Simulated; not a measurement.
# C2AgRb, PBE: a self-consistent calculation at fixed positions

Program: an electronic-structure code (development build), plane waves with its own PAW datasets. The cell is a known structure type with other elements put in, at an estimated volume. It was generated, and needn't be a real material.

## Input

Lengths are in Å, energies in eV and positions fractional. Keys for the starting density, mixing and convergence are left out.

```yaml
crystal:
  lattice:
    - [4.587348, 0.0, 0.0]
    - [0.0, 4.587348, 0.0]
    - [0.0, 0.0, 5.057065]
  atoms:
    - { symbol: C, position: [0.0, 0.0, 0.378] }
    - { symbol: C, position: [0.0, 0.0, 0.622] }
    - { symbol: Ag, position: [0.0, 0.0, 0.0] }
    - { symbol: Rb, position: [0.5, 0.5, 0.5] }
kpoints:
  mp_grid: { grid: [4, 4, 4], shift: [0.0, 0.0, 0.0] }
magnetization:
  spin_polarized: false
scf:
  occupations: { method: fermi_dirac }
  lower_state_search: "off"
hamiltonian:
  pseudopotentials: { kind: paw }
  xc: pbe
basis:
  ecutwfc: 420
```

## Result

- Free energy: -11358.1543 eV per cell, -2839.5386 eV per atom (its zero depends on the PAW datasets)
- Energy extrapolated to zero smearing: -11358.1543 eV per cell
- Valence electrons: 36
- k-points at the start of the run: 18
- Spin: not polarised

Electrons near each atom are the smooth valence density's integral over a sphere (radii in Å: C 1.06, Ag 1.40, Rb 1.40). The spheres may overlap, only waves up to 11 Å⁻¹ are summed, and the values aren't ionic charges.

| Atom | Electrons |
|---|---|
| C 1 | 4.41 |
| C 2 | 4.41 |
| Ag 3 | 18.56 |
| Rb 4 | 7.45 |

Long-wave Fourier components of the smooth valence density, as its integral over the cell times exp(-iG·r), in electrons:

| h k l | d, Å | Re | Im |
|---|---|---|---|
| 0 0 1 | 5.057 | 4.74 | 0.00 |
| 0 1 0 | 4.587 | 16.1 | 0.00 |
| 1 0 0 | 4.587 | 16.1 | 0.00 |
| 0 1 1 | 3.398 | 14.7 | 0.00 |
| 0 1 -1 | 3.398 | 14.7 | 0.00 |
| 1 0 1 | 3.398 | 14.7 | 0.00 |
| 1 0 -1 | 3.398 | 14.7 | 0.00 |
| 1 1 0 | 3.244 | 22.9 | 0.00 |
| 1 -1 0 | 3.244 | 22.9 | 0.00 |
| 1 1 1 | 2.730 | 4.99 | 0.00 |
| 1 1 -1 | 2.730 | 4.99 | 0.00 |
| 1 -1 1 | 2.730 | 4.99 | 0.00 |
| 1 -1 -1 | 2.730 | 4.99 | 0.00 |
| 0 0 2 | 2.529 | 14.4 | 0.00 |

This state isn't known to be the ground state.
